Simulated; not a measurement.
# RuScBa2O6, r2SCAN +U: a self-consistent calculation at fixed positions

Program: an electronic-structure code (development build), plane waves with its own PAW datasets. The cell is a known structure type with other elements put in, at an estimated volume. It was generated, and needn't be a real material.

## Input

Lengths are in Å, energies in eV and positions fractional. Keys for the starting density, mixing and convergence are left out.

```yaml
crystal:
  lattice:
    - [0.0, 4.10299355, 4.10299355]
    - [4.10299355, 0.0, 4.10299355]
    - [4.10299355, 4.10299355, 0.0]
  atoms:
    - { symbol: Ru, position: [0.0, 0.0, 0.0], spin: 3.0 }
    - { symbol: Sc, position: [0.5, 0.5, 0.5] }
    - { symbol: Ba, position: [0.25, 0.25, 0.25] }
    - { symbol: Ba, position: [0.75, 0.75, 0.75] }
    - { symbol: O, position: [0.758347957, 0.241652043, 0.241652043] }
    - { symbol: O, position: [0.241652043, 0.758347957, 0.758347957] }
    - { symbol: O, position: [0.241652043, 0.758347957, 0.241652043] }
    - { symbol: O, position: [0.758347957, 0.241652043, 0.758347957] }
    - { symbol: O, position: [0.241652043, 0.241652043, 0.758347957] }
    - { symbol: O, position: [0.758347957, 0.758347957, 0.241652043] }
kpoints:
  mp_grid: { grid: [4, 4, 4], shift: [0.0, 0.0, 0.0] }
magnetization:
  spin_polarized: true
scf:
  occupations: { method: gaussian, width: 0.06 }
hamiltonian:
  pseudopotentials: { kind: paw }
  xc: r2scan
  hubbard:
    projectors: all-electron-ortho-atomic
    sites: [{ species: Ru, l: d, u_eff: 3.23 }]
basis:
  ecutwfc: 500
```

## Result

- Free energy: -23380.9324 eV per cell, -2338.0932 eV per atom (its zero depends on the PAW datasets)
- Energy extrapolated to zero smearing: -23380.9324 eV per cell
- Valence electrons: 83
- k-points at the start of the run: 8
- Spin: collinear
- Total spin moment of the cell: about 3.0 μB

Electrons near each atom are the smooth valence density's integral over a sphere (radii in Å: Ru 1.40, Sc 1.40, Ba 1.40, O 0.95). The spheres may overlap, only waves up to 11 Å⁻¹ are summed, and the values aren't ionic charges. The spin moments are the program's own, from other spheres that don't overlap.

| Atom | Electrons | Spin moment, μB |
|---|---|---|
| Ru 1 | 15.56 | 1.68 |
| Sc 2 | 9.93 | 0.00 |
| Ba 3 | 7.38 | 0.01 |
| Ba 4 | 7.38 | 0.01 |
| O 5 | 5.72 | 0.11 |
| O 6 | 5.72 | 0.11 |
| O 7 | 5.72 | 0.11 |
| O 8 | 5.72 | 0.11 |
| O 9 | 5.72 | 0.11 |
| O 10 | 5.72 | 0.11 |

Eigenvalues of the Hubbard occupation matrices (spin up; spin down):

- Ru 1 4d: 0.52 0.52 0.99 0.99 0.99; 0.34 0.34 0.34 0.45 0.45

Long-wave Fourier components of the smooth valence density, as its integral over the cell times exp(-iG·r), in electrons:

| h k l | d, Å | Re | Im |
|---|---|---|---|
| 0 0 1 | 4.738 | 5.85 | 0.00 |
| 0 1 0 | 4.738 | 5.85 | 0.00 |
| 1 0 0 | 4.738 | 5.85 | 0.00 |
| 1 1 1 | 4.738 | 5.85 | 0.00 |
| 0 1 1 | 4.103 | 19.1 | 0.00 |
| 1 0 1 | 4.103 | 19.1 | 0.00 |
| 1 1 0 | 4.103 | 19.1 | 0.00 |
| 0 1 -1 | 2.901 | 12.7 | 0.00 |
| 1 0 -1 | 2.901 | 12.7 | 0.00 |
| 1 1 2 | 2.901 | 12.7 | 0.00 |
| 1 2 1 | 2.901 | 12.7 | 0.00 |
| 1 -1 0 | 2.901 | 12.7 | 0.00 |
| 2 1 1 | 2.901 | 12.7 | 0.00 |
| 0 1 2 | 2.474 | 2.05 | 0.00 |

This state isn't known to be the ground state.
